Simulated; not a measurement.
# Ti2Sb2, PBE: a self-consistent calculation at fixed positions

Program: an electronic-structure code (development build), plane waves with its own PAW datasets. The cell is strained, with displaced atoms. It was generated, and needn't be a real material.

## Input

Lengths are in Å, energies in eV and positions fractional. Keys for the starting density, mixing and convergence are left out.

```yaml
crystal:
  lattice:
    - [2.121316, 3.656919, -0.000271]
    - [-2.124353, 3.658672, -0.018928]
    - [0.028401, -0.016873, 6.461698]
  atoms:
    - { symbol: Ti, position: [0.285008, 0.318046, 0.2563] }
    - { symbol: Ti, position: [0.700522, 0.743956, 0.749497] }
    - { symbol: Sb, position: [0.014364, 0.030238, 0.978355] }
    - { symbol: Sb, position: [0.988694, 0.015393, 0.530949] }
kpoints:
  mp_grid: { grid: [5, 5, 3], shift: [0.0, 0.0, 0.0] }
magnetization:
  spin_polarized: false
scf:
  occupations: { method: fermi_dirac }
  lower_state_search: "off"
hamiltonian:
  pseudopotentials: { kind: paw }
  xc: pbe
basis:
  ecutwfc: 420
```

## Result

- Free energy: -17967.9458 eV per cell, -4491.9865 eV per atom (its zero depends on the PAW datasets)
- Energy extrapolated to zero smearing: -17967.8427 eV per cell
- Valence electrons: 54
- k-points at the start of the run: 38
- Spin: not polarised

Electrons near each atom are the smooth valence density's integral over a sphere (radii in Å: Ti 1.40, Sb 1.40). The spheres may overlap, only waves up to 11 Å⁻¹ are summed, and the values aren't ionic charges.

| Atom | Electrons |
|---|---|
| Ti 1 | 10.57 |
| Ti 2 | 10.87 |
| Sb 3 | 13.28 |
| Sb 4 | 13.31 |

Long-wave Fourier components of the smooth valence density, as its integral over the cell times exp(-iG·r), in electrons:

| h k l | d, Å | Re | Im |
|---|---|---|---|
| 0 0 1 | 6.461 | -0.32 | 4.34 |
| 0 1 0 | 3.673 | 16.7 | -2.14 |
| 1 0 0 | 3.671 | 16.2 | -0.34 |
| 1 1 0 | 3.658 | 5.62 | -0.96 |
| 0 0 2 | 3.231 | 2.57 | -0.49 |
| 0 1 -1 | 3.207 | 14.3 | -6.55 |
| 1 0 1 | 3.199 | -14.6 | 1.15 |
| 1 1 -1 | 3.190 | -7.35 | -4.42 |
| 1 0 -1 | 3.185 | 14.8 | -3.58 |
| 0 1 1 | 3.179 | -14.0 | 5.28 |
| 1 1 1 | 3.176 | 7.31 | -0.59 |
| 0 1 -2 | 2.438 | 15.8 | -1.51 |
| 1 0 2 | 2.431 | 17.7 | -0.97 |
| 1 1 -2 | 2.428 | 23.6 | -2.49 |

This state isn't known to be the ground state.
